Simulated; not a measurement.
# Rh4Cl4Rb4, a composed functional: a self-consistent calculation at fixed positions

Program: an electronic-structure code (development build), plane waves with its own PAW datasets. The cell is a known structure type with other elements put in, at an estimated volume. It was generated, and needn't be a real material.

## Input

Lengths are in Å, energies in eV and positions fractional. Keys for the starting density, mixing and convergence are left out.

```yaml
crystal:
  lattice:
    - [0.0, 0.0, 6.03987414]
    - [5.25881992, -5.25881992, 3.01993707]
    - [5.25881992, 5.25881992, -3.01993707]
  atoms:
    - { symbol: Rh, position: [0.242, 0.7836, 0.7836] }
    - { symbol: Rh, position: [0.9744, 0.7836, 0.2164] }
    - { symbol: Rh, position: [0.242, 0.2164, 0.2164] }
    - { symbol: Rh, position: [0.5416, 0.2164, 0.7836] }
    - { symbol: Cl, position: [0.1048, 0.5, 0.2096] }
    - { symbol: Cl, position: [0.3952, 0.2096, 0.5] }
    - { symbol: Cl, position: [0.3952, 0.5, 0.7904] }
    - { symbol: Cl, position: [0.1048, 0.7904, 0.5] }
    - { symbol: Rb, position: [0.7554, 0.1851, 0.1851] }
    - { symbol: Rb, position: [0.0595, 0.1851, 0.8149] }
    - { symbol: Rb, position: [0.7554, 0.8149, 0.8149] }
    - { symbol: Rb, position: [0.4297, 0.8149, 0.1851] }
kpoints:
  mp_grid: { grid: [4, 3, 3], shift: [0.5, 0.5, 0.5] }
magnetization:
  spin_polarized: false
scf:
  occupations: { method: fermi_dirac }
  lower_state_search: "off"
hamiltonian:
  pseudopotentials: { kind: paw }
  xc: { exchange: slater, correlation: pbe }
basis:
  ecutwfc: 420
```

## Result

- Free energy: -41526.7700 eV per cell, -3460.5642 eV per atom (its zero depends on the PAW datasets)
- Energy extrapolated to zero smearing: -41526.5750 eV per cell
- Valence electrons: 132
- k-points at the start of the run: 12
- Spin: not polarised

Electrons near each atom are the smooth valence density's integral over a sphere (radii in Å: Rh 1.40, Cl 1.28, Rb 1.40). The spheres may overlap, only waves up to 11 Å⁻¹ are summed, and the values aren't ionic charges.

| Atom | Electrons |
|---|---|
| Rh 1 | 16.62 |
| Rh 2 | 16.62 |
| Rh 3 | 16.62 |
| Rh 4 | 16.62 |
| Cl 5 | 6.59 |
| Cl 6 | 6.59 |
| Cl 7 | 6.59 |
| Cl 8 | 6.59 |
| Rb 9 | 7.51 |
| Rb 10 | 7.51 |
| Rb 11 | 7.51 |
| Rb 12 | 7.51 |

Long-wave Fourier components of the smooth valence density, as its integral over the cell times exp(-iG·r), in electrons:

| h k l | d, Å | Re | Im |
|---|---|---|---|
| 0 0 1 | 7.437 | 16.1 | 0.00 |
| 0 1 0 | 7.437 | 16.1 | 0.00 |
| 0 1 1 | 5.259 | 1.21 | 0.00 |
| 0 1 -1 | 5.259 | 1.21 | 0.00 |
| 1 0 0 | 5.238 | 2.38 | -28.6 |
| 1 0 -1 | 5.238 | 2.38 | 28.6 |
| 1 1 -1 | 5.238 | 2.38 | -28.6 |
| 1 1 0 | 5.238 | 2.38 | 28.6 |
| 0 0 2 | 3.719 | -58.7 | 0.00 |
| 0 2 0 | 3.719 | -58.7 | 0.00 |
| 1 0 -2 | 3.711 | -0.98 | 19.3 |
| 1 1 -2 | 3.711 | -0.98 | -19.3 |
| 1 0 1 | 3.711 | -0.98 | -19.3 |
| 1 1 1 | 3.711 | -0.98 | 19.3 |

This state isn't known to be the ground state.
